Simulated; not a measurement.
# F2Pd2, PBE with spin-orbit coupling: a self-consistent calculation at fixed positions

Program: an electronic-structure code (development build), plane waves with its own PAW datasets. The cell is a known structure type with other elements put in, then strained and with its atoms displaced. It was generated, and needn't be a real material.

## Input

Lengths are in Å, energies in eV and positions fractional. Keys for the starting density, mixing and convergence are left out.

```yaml
crystal:
  lattice:
    - [4.490323, 0.008344, 0.011897]
    - [0.007825, 4.224077, 0.021953]
    - [0.00638, 0.012552, 2.412346]
  atoms:
    - { symbol: F, position: [0.988973, 0.534672, 0.250824] }
    - { symbol: F, position: [0.521654, 0.001421, 0.778961] }
    - { symbol: Pd, position: [0.037748, 0.917562, 0.076109], spin: 1, spin_axis: [0.99999, 0.00186, 0.00265] }
    - { symbol: Pd, position: [0.531391, 0.489546, 0.07631], spin: 1, spin_axis: [0.99999, 0.00186, 0.00265] }
kpoints:
  mp_grid: { grid: [4, 4, 7], shift: [0.5, 0.0, 0.5] }
magnetization:
  noncollinear: true
  spin_orbit: true
scf:
  occupations: { method: fermi_dirac }
hamiltonian:
  pseudopotentials: { kind: paw_fr }
  xc: pbe
basis:
  ecutwfc: 420
```

## Result

- Free energy: -15559.5046 eV per cell, -3889.8761 eV per atom (its zero depends on the PAW datasets)
- Energy extrapolated to zero smearing: -15559.4353 eV per cell
- Valence electrons: 50
- k-points at the start of the run: 112
- Spin: spinor wavefunctions, with every site's spin moment under 0.01 μB

Electrons near each atom are the smooth valence density's integral over a sphere (radii in Å: F 0.96, Pd 1.40). The spheres may overlap, only waves up to 11 Å⁻¹ are summed, and the values aren't ionic charges.

| Atom | Electrons |
|---|---|
| F 1 | 6.92 |
| F 2 | 6.67 |
| Pd 3 | 18.12 |
| Pd 4 | 17.39 |

Long-wave Fourier components of the smooth valence density, as its integral over the cell times exp(-iG·r), in electrons:

| h k l | d, Å | Re | Im |
|---|---|---|---|
| 1 0 0 | 4.490 | -0.21 | 0.72 |
| 0 1 0 | 4.224 | -1.64 | 7.40 |
| 1 1 0 | 3.082 | 12.4 | 3.37 |
| 1 -1 0 | 3.071 | 9.37 | -12.0 |
| 0 0 1 | 2.412 | 17.5 | -8.76 |
| 2 0 0 | 2.245 | 24.5 | -7.91 |
| 1 0 1 | 2.130 | -1.32 | -8.39 |
| 1 0 -1 | 2.120 | -0.45 | 8.06 |
| 0 2 0 | 2.112 | 20.4 | 6.33 |
| 0 1 1 | 2.104 | 2.29 | 11.7 |
| 0 1 -1 | 2.085 | -2.63 | -5.46 |
| 2 1 0 | 1.986 | 0.23 | 1.95 |
| 2 -1 0 | 1.980 | -2.53 | -5.22 |
| 1 2 0 | 1.914 | -2.21 | 4.83 |

This state isn't known to be the ground state.
